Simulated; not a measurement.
# Ge, PBE: a self-consistent calculation at fixed positions

Program: an electronic-structure code (development build), plane waves with its own PAW datasets. The system is an isolated atom, molecule or cluster in a periodic box.

## Input

Lengths are in Å, energies in eV and positions fractional. Keys for the starting density, mixing and convergence are left out.

```yaml
crystal:
  lattice:
    - [6.963198, 0.0, 0.0]
    - [0.0, 8.5568, 0.0]
    - [0.0, 0.0, 9.07105]
  atoms:
    - { symbol: Ge, position: [0.754026, 0.360686, 0.124891] }
kpoints:
  mp_grid: { grid: [1, 1, 1], shift: [0.0, 0.0, 0.0] }
magnetization:
  spin_polarized: false
scf:
  occupations: { method: fermi_dirac }
  lower_state_search: "off"
hamiltonian:
  pseudopotentials: { kind: paw }
  xc: pbe
basis:
  ecutwfc: 420
```

## Result

- Free energy: -4290.8159 eV per cell, -4290.8159 eV per atom (its zero depends on the PAW datasets)
- Energy extrapolated to zero smearing: -4290.6256 eV per cell
- Valence electrons: 14
- k-points at the start of the run: 1
- Spin: not polarised

Electrons near each atom are the smooth valence density's integral over a sphere (radii in Å: Ge 1.40). The spheres may overlap, only waves up to 11 Å⁻¹ are summed, and the values aren't ionic charges.

| Atom | Electrons |
|---|---|
| Ge 1 | 12.31 |

Long-wave Fourier components of the smooth valence density, as its integral over the cell times exp(-iG·r), in electrons:

| h k l | d, Å | Re | Im |
|---|---|---|---|
| 0 0 1 | 9.071 | 9.35 | -9.34 |
| 0 1 0 | 8.557 | -8.41 | -10.1 |
| 1 0 0 | 6.963 | 0.32 | 12.8 |
| 0 1 1 | 6.224 | -12.4 | -1.13 |
| 0 1 -1 | 6.224 | 1.11 | -12.4 |
| 1 0 1 | 5.524 | 8.81 | 8.39 |
| 1 0 -1 | 5.524 | -8.38 | 8.82 |
| 1 1 0 | 5.401 | 9.09 | -7.99 |
| 1 -1 0 | 5.401 | -9.48 | -7.52 |
| 1 1 1 | 4.641 | 0.76 | -11.5 |
| 1 1 -1 | 4.641 | 11.5 | 0.74 |
| 1 -1 1 | 4.641 | -11.5 | 1.32 |
| 1 -1 -1 | 4.641 | -1.34 | -11.5 |
| 0 0 2 | 4.535 | 0.02 | -11.4 |

This state isn't known to be the ground state.
